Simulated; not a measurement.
# Sb4La4Te4, r2SCAN: a self-consistent calculation at fixed positions

Program: an electronic-structure code (development build), plane waves with its own PAW datasets. The cell is a known structure type with other elements put in, then strained and with its atoms displaced. It was generated, and needn't be a real material.

## Input

Lengths are in Å, energies in eV and positions fractional. Keys for the starting density, mixing and convergence are left out.

```yaml
crystal:
  lattice:
    - [19.33721, 0.000144, 0.015341]
    - [3.3e-05, 4.414059, 0.011326]
    - [0.003518, 0.011362, 4.416974]
  atoms:
    - { symbol: Sb, position: [0.510243, 0.705468, 0.228303] }
    - { symbol: Sb, position: [0.000944, 0.377712, 0.763978] }
    - { symbol: Sb, position: [0.99486, 0.800781, 0.417407] }
    - { symbol: Sb, position: [0.487191, 0.247683, 0.775864] }
    - { symbol: La, position: [0.338638, 0.307276, 0.22433] }
    - { symbol: La, position: [0.152144, 0.773363, 0.756306] }
    - { symbol: La, position: [0.86255, 0.190285, 0.229299] }
    - { symbol: La, position: [0.640298, 0.670254, 0.741062] }
    - { symbol: Te, position: [0.197684, 0.24361, 0.264476] }
    - { symbol: Te, position: [0.335981, 0.82127, 0.774239] }
    - { symbol: Te, position: [0.699132, 0.217617, 0.319015] }
    - { symbol: Te, position: [0.814762, 0.675452, 0.713234] }
kpoints:
  mp_grid: { grid: [1, 4, 4], shift: [0.5, 0.0, 0.5] }
magnetization:
  spin_polarized: false
scf:
  occupations: { method: fermi_dirac }
  lower_state_search: "off"
hamiltonian:
  pseudopotentials: { kind: paw }
  xc: r2scan
basis:
  ecutwfc: 500
```

## Result

- Free energy: -79048.3691 eV per cell, -6587.3641 eV per atom (its zero depends on the PAW datasets)
- Energy extrapolated to zero smearing: -79048.3435 eV per cell
- Valence electrons: 168
- k-points at the start of the run: 8
- Spin: not polarised

Electrons near each atom are the smooth valence density's integral over a sphere (radii in Å: Sb 1.40, La 1.40, Te 1.40). The spheres may overlap, only waves up to 11 Å⁻¹ are summed, and the values aren't ionic charges.

| Atom | Electrons |
|---|---|
| Sb 1 | 13.09 |
| Sb 2 | 13.30 |
| Sb 3 | 13.32 |
| Sb 4 | 13.06 |
| La 5 | 8.31 |
| La 6 | 8.13 |
| La 7 | 8.16 |
| La 8 | 8.16 |
| Te 9 | 14.39 |
| Te 10 | 14.32 |
| Te 11 | 14.27 |
| Te 12 | 14.26 |

Long-wave Fourier components of the smooth valence density, as its integral over the cell times exp(-iG·r), in electrons:

| h k l | d, Å | Re | Im |
|---|---|---|---|
| 1 0 0 | 19.337 | -1.03 | -0.24 |
| 2 0 0 | 9.669 | 3.63 | 6.89 |
| 3 0 0 | 6.446 | 1.74 | -0.14 |
| 4 0 0 | 4.834 | 22.6 | 2.39 |
| 0 0 1 | 4.417 | -11.0 | 6.39 |
| 0 1 0 | 4.414 | -7.00 | 0.12 |
| 1 0 1 | 4.308 | -12.6 | -6.41 |
| 1 0 -1 | 4.304 | -12.7 | -11.7 |
| 1 1 0 | 4.303 | -4.45 | -6.02 |
| 1 -1 0 | 4.303 | 0.62 | -8.31 |
| 2 0 1 | 4.020 | -12.3 | 14.7 |
| 2 1 0 | 4.015 | -15.1 | 11.0 |
| 2 -1 0 | 4.015 | 0.16 | -7.16 |
| 2 0 -1 | 4.015 | 12.2 | -5.73 |

This state isn't known to be the ground state.
